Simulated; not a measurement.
# Ge4Ce2, PBE with spin-orbit coupling: a self-consistent calculation at fixed positions

Program: an electronic-structure code (development build), plane waves with its own PAW datasets. The cell is strained, with displaced atoms. It was generated, and needn't be a real material.

## Input

Lengths are in Å, energies in eV and positions fractional. Keys for the starting density, mixing and convergence are left out.

```yaml
crystal:
  lattice:
    - [-0.044965, 4.294858, -0.069583]
    - [4.480811, -0.044965, -0.012786]
    - [2.239459, 2.242147, -7.004101]
  atoms:
    - { symbol: Ge, position: [0.38979, 0.415696, 0.161324] }
    - { symbol: Ge, position: [0.185241, 0.678069, 0.661828] }
    - { symbol: Ge, position: [0.267346, 0.790109, 0.375309] }
    - { symbol: Ge, position: [0.634019, 0.60132, 0.814456] }
    - { symbol: Ce, position: [0.01834, 0.968744, 0.022783], spin: 1, spin_axis: [-0.01047, 0.99981, -0.0162] }
    - { symbol: Ce, position: [0.765802, 0.272124, 0.482901], spin: 1, spin_axis: [-0.01047, 0.99981, -0.0162] }
kpoints:
  mp_grid: { grid: [5, 4, 3], shift: [0.5, 0.0, 0.0] }
magnetization:
  noncollinear: true
  spin_orbit: true
scf:
  occupations: { method: fermi_dirac }
hamiltonian:
  pseudopotentials: { kind: paw_fr }
  xc: pbe
basis:
  ecutwfc: 420
```

## Result

- Free energy: -30344.9896 eV per cell, -5057.4983 eV per atom (its zero depends on the PAW datasets)
- Energy extrapolated to zero smearing: -30344.7877 eV per cell
- Valence electrons: 80
- k-points at the start of the run: 60
- Spin: spinor wavefunctions
- Total spin moment of the cell: about (0.0, 1.2, 0.0) μB

Electrons near each atom are the smooth valence density's integral over a sphere (radii in Å: Ge 1.40, Ce 1.40). The spheres may overlap, only waves up to 11 Å⁻¹ are summed, and the values aren't ionic charges. The spin moments are the program's own, under a smooth weight round each atom that overlaps its neighbours', so an atom can show some of a neighbour's spin and they needn't add up to the total.

| Atom | Electrons | Spin moment (x, y, z), μB |
|---|---|---|
| Ge 1 | 13.08 | 0.00, 0.00, 0.00 |
| Ge 2 | 13.59 | 0.00, 0.00, 0.00 |
| Ge 3 | 13.48 | 0.00, 0.00, 0.00 |
| Ge 4 | 13.20 | 0.00, 0.00, 0.00 |
| Ce 5 | 9.31 | -0.05, 0.60, -0.07 |
| Ce 6 | 9.37 | 0.04, 0.38, 0.06 |

Long-wave Fourier components of the smooth valence density, as the integral over the cell of the density times exp(-iG·r), in electrons:

| h k l | d, Å | Re | Im |
|---|---|---|---|
| 0 0 1 | 6.960 | -4.08 | 0.28 |
| 0 1 1 | 4.273 | -12.9 | -12.3 |
| 0 1 0 | 4.257 | -15.2 | 16.6 |
| 1 0 1 | 4.141 | -15.2 | 9.22 |
| 1 0 0 | 4.064 | -5.37 | -14.2 |
| 0 0 2 | 3.480 | -5.50 | -1.10 |
| 0 1 2 | 3.233 | 6.30 | -3.02 |
| 0 1 -1 | 3.213 | 9.42 | 0.12 |
| 1 0 2 | 3.204 | 0.84 | 2.19 |
| 1 -1 0 | 3.132 | -0.52 | -3.11 |
| 1 0 -1 | 3.100 | 7.20 | 2.32 |
| 1 1 1 | 3.068 | 0.30 | -3.12 |
| 1 -1 1 | 2.877 | 29.9 | -1.29 |
| 1 1 2 | 2.837 | 27.7 | -0.54 |

This state isn't known to be the ground state. An open f shell has many self-consistent states, and a run often ends in a higher one.
